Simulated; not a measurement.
# Be2K2F8PbSe, r2SCAN: a self-consistent calculation at fixed positions

Program: an electronic-structure code (development build), plane waves with its own PAW datasets. The cell is a crystal's, with a point defect. It was generated, and needn't be a real material.

## Input

Lengths are in Å, energies in eV and positions fractional. Keys for the starting density, mixing and convergence are left out.

```yaml
crystal:
  lattice:
    - [5.840543, -0.011922, -0.068825]
    - [-2.930596, 5.064599, 0.04302]
    - [-3.009928, 1.704621, 7.326015]
  atoms:
    - { symbol: Be, position: [0.409321, 0.588432, 0.222764] }
    - { symbol: Be, position: [0.588147, 0.402476, 0.779764] }
    - { symbol: K, position: [0.198713, 0.784544, 0.615954] }
    - { symbol: K, position: [0.787669, 0.207238, 0.383217] }
    - { symbol: F, position: [0.334992, 0.673697, 0.996578] }
    - { symbol: F, position: [0.6677, 0.334413, 0.006336] }
    - { symbol: Pb, position: [0.005479, 0.010441, 0.997667] }
    - { symbol: F, position: [0.278253, 0.721015, 0.294437] }
    - { symbol: F, position: [0.281662, 0.271652, 0.295578] }
    - { symbol: F, position: [0.73388, 0.723469, 0.293699] }
    - { symbol: F, position: [0.715517, 0.271512, 0.6996] }
    - { symbol: F, position: [0.260986, 0.277455, 0.714044] }
    - { symbol: F, position: [0.716142, 0.735171, 0.70706] }
    - { symbol: Se, position: [0.412348, 0.426903, 0.031592] }
kpoints:
  mp_grid: { grid: [4, 4, 3], shift: [0.5, 0.0, 0.5] }
magnetization:
  spin_polarized: false
scf:
  occupations: { method: fermi_dirac }
  lower_state_search: "off"
hamiltonian:
  pseudopotentials: { kind: paw }
  xc: r2scan
total_charge: -1
basis:
  ecutwfc: 500
```

## Result

- Free energy: -27150.5824 eV per cell, -1939.3273 eV per atom (its zero depends on the PAW datasets)
- Energy extrapolated to zero smearing: -27150.5498 eV per cell
- Valence electrons: 109
- k-points at the start of the run: 24
- Spin: not polarised

Electrons near each atom are the smooth valence density's integral over a sphere (radii in Å: Be 1.31, K 1.40, F 0.96, Pb 1.40, Se 1.40). The spheres may overlap, only waves up to 11 Å⁻¹ are summed, and the values aren't ionic charges.

| Atom | Electrons |
|---|---|
| Be 1 | 4.85 |
| Be 2 | 4.13 |
| K 3 | 7.81 |
| K 4 | 7.83 |
| F 5 | 6.99 |
| F 6 | 6.83 |
| Pb 7 | 12.10 |
| F 8 | 6.75 |
| F 9 | 6.82 |
| F 10 | 6.78 |
| F 11 | 6.75 |
| F 12 | 6.78 |
| F 13 | 6.76 |
| Se 14 | 16.80 |

Long-wave Fourier components of the smooth valence density, as its integral over the cell times exp(-iG·r), in electrons:

| h k l | d, Å | Re | Im |
|---|---|---|---|
| 0 0 1 | 7.287 | 18.2 | -2.85 |
| 1 -1 -1 | 4.960 | 14.9 | 3.71 |
| 0 1 0 | 4.925 | -12.0 | -6.57 |
| 1 0 0 | 4.899 | -11.7 | -7.20 |
| 1 0 -1 | 4.616 | -3.19 | -10.2 |
| 0 1 1 | 4.597 | -5.61 | -3.55 |
| 1 -1 0 | 4.558 | 20.0 | 1.80 |
| 1 -1 -2 | 3.757 | 8.26 | 3.81 |
| 0 1 -1 | 3.706 | -11.4 | -8.48 |
| 1 0 1 | 3.674 | -13.2 | -4.38 |
| 0 0 2 | 3.644 | 1.27 | -4.28 |
| 1 0 -2 | 3.336 | 5.09 | -9.02 |
| 0 1 2 | 3.313 | 1.11 | -0.89 |
| 1 -1 1 | 3.274 | 24.1 | -0.75 |

This state isn't known to be the ground state.
